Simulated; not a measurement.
# NDy, PBE with spin-orbit coupling: a self-consistent calculation at fixed positions

Program: an electronic-structure code (development build), plane waves with its own PAW datasets. The cell is a known structure type with other elements put in, at an estimated volume. It was generated, and needn't be a real material.

## Input

Lengths are in Å, energies in eV and positions fractional. Keys for the starting density, mixing and convergence are left out.

```yaml
crystal:
  lattice:
    - [0.0, 2.512486, 2.512486]
    - [2.512486, 0.0, 2.512486]
    - [2.512486, 2.512486, 0.0]
  atoms:
    - { symbol: "N", position: [0.5, 0.5, 0.5] }
    - { symbol: Dy, position: [0.0, 0.0, 0.0], spin: 5, spin_axis: [0.70711, 0.70711, 0.0] }
kpoints:
  mp_grid: { grid: [6, 6, 6], shift: [0.0, 0.0, 0.0] }
magnetization:
  noncollinear: true
  spin_orbit: true
scf:
  occupations: { method: fermi_dirac }
hamiltonian:
  pseudopotentials: { kind: paw_fr }
  xc: pbe
basis:
  ecutwfc: 420
```

## Result

- Free energy: -11004.4152 eV per cell, -5502.2076 eV per atom (its zero depends on the PAW datasets)
- Energy extrapolated to zero smearing: -11004.3445 eV per cell
- Valence electrons: 25
- k-points at the start of the run: 46
- Spin: spinor wavefunctions
- Total spin moment of the cell: about (3.5, 3.5, 0.0) μB

Electrons near each atom are the smooth valence density's integral over a sphere (radii in Å: N 1.02, Dy 1.40). The spheres may overlap, only waves up to 11 Å⁻¹ are summed, and the values aren't ionic charges. The spin moments are the program's own, under a smooth weight round each atom that overlaps its neighbours', so an atom can show some of a neighbour's spin and they needn't add up to the total.

| Atom | Electrons | Spin moment (x, y, z), μB |
|---|---|---|
| N 1 | 4.75 | 0.08, 0.08, 0.00 |
| Dy 2 | 17.81 | 3.28, 3.28, 0.00 |

Long-wave Fourier components of the smooth valence density, as its integral over the cell times exp(-iG·r), in electrons:

| h k l | d, Å | Re | Im |
|---|---|---|---|
| 0 0 1 | 2.901 | 8.84 | 0.00 |
| 0 1 0 | 2.901 | 8.85 | 0.00 |
| 1 0 0 | 2.901 | 8.85 | 0.00 |
| 1 1 1 | 2.901 | 8.84 | 0.00 |
| 0 1 1 | 2.513 | 13.8 | 0.00 |
| 1 0 1 | 2.513 | 13.8 | 0.00 |
| 1 1 0 | 2.513 | 13.8 | 0.00 |
| 0 1 -1 | 1.777 | 8.79 | 0.00 |
| 1 0 -1 | 1.777 | 8.79 | 0.00 |
| 1 1 2 | 1.777 | 8.80 | 0.00 |
| 1 2 1 | 1.777 | 8.79 | 0.00 |
| 1 -1 0 | 1.777 | 8.79 | 0.00 |
| 2 1 1 | 1.777 | 8.79 | 0.00 |
| 0 1 2 | 1.515 | 4.54 | 0.00 |

This state isn't known to be the ground state. An open f shell has many self-consistent states, and a run often ends in a higher one.
